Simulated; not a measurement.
# Mo6SrSe8, PBE: a self-consistent calculation at fixed positions

Program: an electronic-structure code (development build), plane waves with its own PAW datasets. The cell is a known structure type with other elements put in, then strained and with its atoms displaced. It was generated, and needn't be a real material.

## Input

Lengths are in Å, energies in eV and positions fractional. Keys for the starting density, mixing and convergence are left out.

```yaml
crystal:
  lattice:
    - [4.800282, 2.741232, 3.891982]
    - [-4.787264, 2.786586, 3.843939]
    - [0.045787, -5.567516, 3.896048]
  atoms:
    - { symbol: Mo, position: [0.408241, 0.561269, 0.239436] }
    - { symbol: Mo, position: [0.224559, 0.410794, 0.572344] }
    - { symbol: Mo, position: [0.566544, 0.221693, 0.413217] }
    - { symbol: Mo, position: [0.582864, 0.442486, 0.767464] }
    - { symbol: Mo, position: [0.766175, 0.583712, 0.440124] }
    - { symbol: Mo, position: [0.441872, 0.763442, 0.593935] }
    - { symbol: Sr, position: [0.013087, 0.011967, 0.006536] }
    - { symbol: Se, position: [0.75575, 0.370894, 0.113623] }
    - { symbol: Se, position: [0.126782, 0.748859, 0.390487] }
    - { symbol: Se, position: [0.361734, 0.107084, 0.762684] }
    - { symbol: Se, position: [0.25381, 0.630454, 0.896106] }
    - { symbol: Se, position: [0.880386, 0.244643, 0.635079] }
    - { symbol: Se, position: [0.62247, 0.875325, 0.259975] }
    - { symbol: Se, position: [0.228336, 0.235774, 0.235138] }
    - { symbol: Se, position: [0.780886, 0.757868, 0.765778] }
kpoints:
  mp_grid: { grid: [3, 3, 3], shift: [0.0, 0.0, 0.0] }
magnetization:
  spin_polarized: false
scf:
  occupations: { method: fermi_dirac }
  lower_state_search: "off"
hamiltonian:
  pseudopotentials: { kind: paw }
  xc: pbe
basis:
  ecutwfc: 420
```

## Result

- Free energy: -77042.5727 eV per cell, -5136.1715 eV per atom (its zero depends on the PAW datasets)
- Energy extrapolated to zero smearing: -77042.4295 eV per cell
- Valence electrons: 222
- k-points at the start of the run: 14
- Spin: not polarised

Electrons near each atom are the smooth valence density's integral over a sphere (radii in Å: Mo 1.40, Sr 1.40, Se 1.40). The spheres may overlap, only waves up to 11 Å⁻¹ are summed, and the values aren't ionic charges.

| Atom | Electrons |
|---|---|
| Mo 1 | 12.84 |
| Mo 2 | 12.75 |
| Mo 3 | 12.71 |
| Mo 4 | 12.81 |
| Mo 5 | 12.82 |
| Mo 6 | 12.87 |
| Sr 7 | 8.20 |
| Se 8 | 15.14 |
| Se 9 | 15.22 |
| Se 10 | 15.14 |
| Se 11 | 15.18 |
| Se 12 | 15.18 |
| Se 13 | 15.24 |
| Se 14 | 15.31 |
| Se 15 | 15.28 |

Long-wave Fourier components of the smooth valence density, as its integral over the cell times exp(-iG·r), in electrons:

| h k l | d, Å | Re | Im |
|---|---|---|---|
| 0 0 1 | 6.795 | -28.0 | 1.95 |
| 1 0 0 | 6.760 | -26.3 | -2.19 |
| 0 1 0 | 6.741 | -28.3 | 0.77 |
| 0 1 -1 | 4.825 | 7.63 | -2.64 |
| 1 0 1 | 4.798 | 5.22 | 0.09 |
| 1 -1 0 | 4.793 | 5.99 | 1.37 |
| 1 0 -1 | 4.786 | 7.50 | -3.77 |
| 1 1 0 | 4.754 | 5.90 | -4.59 |
| 0 1 1 | 4.747 | 3.74 | -2.74 |
| 1 -1 1 | 3.942 | 11.7 | -0.25 |
| 1 1 -1 | 3.913 | 7.85 | -2.42 |
| 1 -1 -1 | 3.892 | 5.14 | -2.30 |
| 1 1 1 | 3.877 | 17.7 | -1.16 |
| 0 0 2 | 3.397 | -33.4 | 2.10 |

This state isn't known to be the ground state.
